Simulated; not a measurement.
# WCl6, a composed functional: a self-consistent calculation at fixed positions

Program: an electronic-structure code (development build), plane waves with its own PAW datasets. The cell is a slab in vacuum. It was generated, and needn't be a real material.

## Input

Lengths are in Å, energies in eV and positions fractional. Keys for the starting density, mixing and convergence are left out.

```yaml
crystal:
  lattice:
    - [6.623203, 0.0, 0.0]
    - [2.576208, -5.343002, 0.0]
    - [0.0, 0.0, 20.80029477]
  atoms:
    - { symbol: W, position: [0.852906, 0.823645, 0.49630503] }
    - { symbol: Cl, position: [0.952832, 0.922428, 0.59135195] }
    - { symbol: Cl, position: [0.148675, 0.837361, 0.45596643] }
    - { symbol: Cl, position: [0.052097, 0.434436, 0.52929066] }
    - { symbol: Cl, position: [0.730032, 0.703575, 0.40864806] }
    - { symbol: Cl, position: [0.523372, 0.884842, 0.55249517] }
    - { symbol: Cl, position: [0.616872, 0.218775, 0.48027614] }
kpoints:
  mp_grid: { grid: [3, 4, 1], shift: [0.5, 0.5, 0.0] }
magnetization:
  spin_polarized: false
scf:
  occupations: { method: fermi_dirac }
  lower_state_search: "off"
hamiltonian:
  pseudopotentials: { kind: paw }
  xc: { exchange: r2scan, correlation: pbesol }
efield:
  axis: 3
  dipole_correction: true
  amplitude: -0.244
basis:
  ecutwfc: 500
```

## Result

- Free energy: -16935.3523 eV per cell, -2419.3360 eV per atom (its zero depends on the PAW datasets)
- Energy extrapolated to zero smearing: -16935.3521 eV per cell
- Valence electrons: 56
- k-points at the start of the run: 6
- Spin: not polarised

Electrons near each atom are the smooth valence density's integral over a sphere (radii in Å: W 1.40, Cl 1.28). The spheres may overlap, only waves up to 11 Å⁻¹ are summed, and the values aren't ionic charges.

| Atom | Electrons |
|---|---|
| W 1 | 12.82 |
| Cl 2 | 6.34 |
| Cl 3 | 6.35 |
| Cl 4 | 6.32 |
| Cl 5 | 6.30 |
| Cl 6 | 6.29 |
| Cl 7 | 6.35 |

Long-wave Fourier components of the smooth valence density, as its integral over the cell times exp(-iG·r), in electrons:

| h k l | d, Å | Re | Im |
|---|---|---|---|
| 0 0 1 | 20.800 | -52.1 | 0.54 |
| 0 0 2 | 10.400 | 41.8 | -0.88 |
| 0 0 3 | 6.933 | -28.5 | 0.91 |
| 1 0 0 | 5.966 | 10.5 | 14.9 |
| 1 0 1 | 5.735 | -8.06 | -11.6 |
| 1 0 -1 | 5.735 | -11.4 | -15.5 |
| 0 1 0 | 5.343 | 11.3 | 18.5 |
| 1 1 0 | 5.280 | -7.83 | 13.1 |
| 0 0 4 | 5.200 | 16.1 | -0.61 |
| 0 1 1 | 5.175 | -8.91 | -13.7 |
| 0 1 -1 | 5.175 | -11.8 | -19.5 |
| 1 0 2 | 5.175 | 5.04 | 7.40 |
| 1 0 -2 | 5.175 | 10.3 | 13.2 |
| 1 1 1 | 5.117 | 6.11 | -12.1 |

This state isn't known to be the ground state.
